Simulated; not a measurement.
# Ru4Ge4, PBE: a self-consistent calculation at fixed positions

Program: an electronic-structure code (development build), plane waves with its own PAW datasets. The cell is a known structure type with other elements put in, at an estimated volume. It was generated, and needn't be a real material.

## Input

Lengths are in Å, energies in eV and positions fractional. Keys for the starting density, mixing and convergence are left out.

```yaml
crystal:
  lattice:
    - [9.79023894, 0.0, 0.0]
    - [0.0, 3.40570675, 0.0]
    - [0.0, 0.0, 4.01566999]
  atoms:
    - { symbol: Ru, position: [0.8495, 0.25, 0.5023], spin: 2, spin_axis: [0.49597, -0.04673, -0.86708] }
    - { symbol: Ru, position: [0.6505, 0.75, 0.0023], spin: 2, spin_axis: [0.69379, -0.64705, -0.31619] }
    - { symbol: Ru, position: [0.3495, 0.25, 0.9977], spin: 2, spin_axis: [-0.24177, 0.65195, -0.71869] }
    - { symbol: Ru, position: [0.1505, 0.75, 0.4977], spin: 2, spin_axis: [-0.8017, 0.2523, -0.54187] }
    - { symbol: Ge, position: [0.1221, 0.25, 0.1277] }
    - { symbol: Ge, position: [0.3779, 0.75, 0.6277] }
    - { symbol: Ge, position: [0.6221, 0.25, 0.3723] }
    - { symbol: Ge, position: [0.8779, 0.75, 0.8723] }
kpoints:
  mp_grid: { grid: [2, 5, 5], shift: [0.5, 0.5, 0.0] }
magnetization:
  noncollinear: true
  spin_orbit: false
scf:
  occupations: { method: cold, width: 0.0225 }
hamiltonian:
  pseudopotentials: { kind: paw }
  xc: pbe
basis:
  ecutwfc: 420
```

## Result

- Free energy: -40690.2224 eV per cell, -5086.2778 eV per atom (its zero depends on the PAW datasets)
- Energy extrapolated to zero smearing: -40690.2224 eV per cell
- Valence electrons: 120
- k-points at the start of the run: 30
- Spin: spinor wavefunctions
- Total spin moment of the cell: about (0.0, 0.0, -0.2) μB

Electrons near each atom are the smooth valence density's integral over a sphere (radii in Å: Ru 1.40, Ge 1.40). The spheres may overlap, only waves up to 11 Å⁻¹ are summed, and the values aren't ionic charges. The spin moments are the program's own, under a smooth weight round each atom that overlaps its neighbours', so an atom can show some of a neighbour's spin and they needn't add up to the total.

| Atom | Electrons | Spin moment (x, y, z), μB |
|---|---|---|
| Ru 1 | 15.35 | 0.04, -0.01, -0.04 |
| Ru 2 | 15.35 | 0.03, -0.03, -0.04 |
| Ru 3 | 15.35 | -0.03, 0.04, -0.04 |
| Ru 4 | 15.35 | -0.04, 0.02, -0.04 |
| Ge 5 | 13.49 | 0.00, 0.00, 0.00 |
| Ge 6 | 13.49 | 0.00, 0.00, 0.00 |
| Ge 7 | 13.49 | 0.00, 0.00, 0.00 |
| Ge 8 | 13.49 | 0.00, 0.00, 0.00 |

Long-wave Fourier components of the smooth valence density, as the integral over the cell of the density times exp(-iG·r), in electrons:

| h k l | d, Å | Re | Im |
|---|---|---|---|
| 2 0 0 | 4.895 | -14.9 | 0.00 |
| 1 0 1 | 3.715 | -5.27 | 0.00 |
| 1 0 -1 | 3.715 | -5.27 | 0.00 |
| 2 0 1 | 3.105 | -29.1 | 0.00 |
| 2 0 -1 | 3.105 | 29.1 | 0.00 |
| 2 1 0 | 2.796 | -2.54 | 0.00 |
| 2 -1 0 | 2.796 | 2.54 | 0.00 |
| 0 1 1 | 2.597 | -24.7 | 0.00 |
| 0 1 -1 | 2.597 | 24.7 | 0.00 |
| 3 0 1 | 2.533 | 14.8 | 0.00 |
| 3 0 -1 | 2.533 | 14.8 | 0.00 |
| 1 1 1 | 2.510 | -42.6 | 0.00 |
| 1 1 -1 | 2.510 | -42.6 | 0.00 |
| 1 -1 1 | 2.510 | 42.6 | 0.00 |

This state isn't known to be the ground state.
